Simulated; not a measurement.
# CoW2B2, HSE06: a self-consistent calculation at fixed positions

Program: an electronic-structure code (development build), plane waves with its own PAW datasets. The cell is strained, with displaced atoms. It was generated, and needn't be a real material.

## Input

Lengths are in Å, energies in eV and positions fractional. Keys for the starting density, mixing and convergence are left out.

```yaml
crystal:
  lattice:
    - [0.049699, -0.000168, 3.087269]
    - [3.582744, -2.270202, 1.599094]
    - [3.57337, 2.332713, -1.488417]
  atoms:
    - { symbol: Co, position: [0.006015, 0.014676, 0.000169] }
    - { symbol: W, position: [0.53467, 0.711682, 0.754431] }
    - { symbol: W, position: [0.441195, 0.313002, 0.286897] }
    - { symbol: B, position: [0.817881, 0.694521, 0.283709] }
    - { symbol: B, position: [0.209286, 0.291057, 0.669325] }
kpoints:
  mp_grid: { grid: [5, 3, 3], shift: [0, 0, 0] }
magnetization:
  spin_polarized: false
scf:
  occupations: { method: gaussian, width: 0.0104 }
hamiltonian:
  pseudopotentials: { kind: paw }
  xc: hse06
basis:
  ecutwfc: 420
```

## Result

The hybrid ran on the mesh above. Its free energy and density were then corrected to a 7×5×5 mesh, by adding the change that a PBE run showed between the two meshes.

- Free energy: -26207.8766 eV per cell, -5241.5753 eV per atom (its zero depends on the PAW datasets)
- Valence electrons: 51
- k-points at the start of the run: 23
- Spin: not polarised

Electrons near each atom are the smooth valence density's integral over a sphere (radii in Å: Co 1.39, W 1.40, B 1.15). The spheres may overlap, only waves up to 11 Å⁻¹ are summed, and the values aren't ionic charges.

| Atom | Electrons |
|---|---|
| Co 1 | 17.88 |
| W 2 | 12.78 |
| W 3 | 13.01 |
| B 4 | 3.41 |
| B 5 | 3.39 |

Long-wave Fourier components of the smooth valence density, as its integral over the cell times exp(-iG·r), in electrons:

| h k l | d, Å | Re | Im |
|---|---|---|---|
| 0 0 1 | 3.901 | 11.0 | 0.02 |
| 0 1 0 | 3.840 | 7.12 | -0.91 |
| 0 1 1 | 3.576 | 1.46 | 2.77 |
| 1 1 0 | 2.867 | 9.95 | -1.49 |
| 1 0 -1 | 2.802 | 14.9 | 1.24 |
| 1 1 -1 | 2.564 | 0.40 | -3.20 |
| 1 0 0 | 2.563 | 0.99 | -1.42 |
| 0 1 -1 | 2.301 | 19.2 | -0.33 |
| 0 1 2 | 2.132 | 13.7 | -2.62 |
| 1 1 1 | 2.119 | 19.0 | -2.40 |
| 0 2 1 | 2.102 | 15.0 | -3.59 |
| 1 2 0 | 2.100 | 18.1 | -2.87 |
| 1 0 -2 | 2.068 | 17.0 | 1.83 |
| 1 -1 -1 | 2.048 | 15.8 | 2.13 |

This state isn't known to be the ground state.
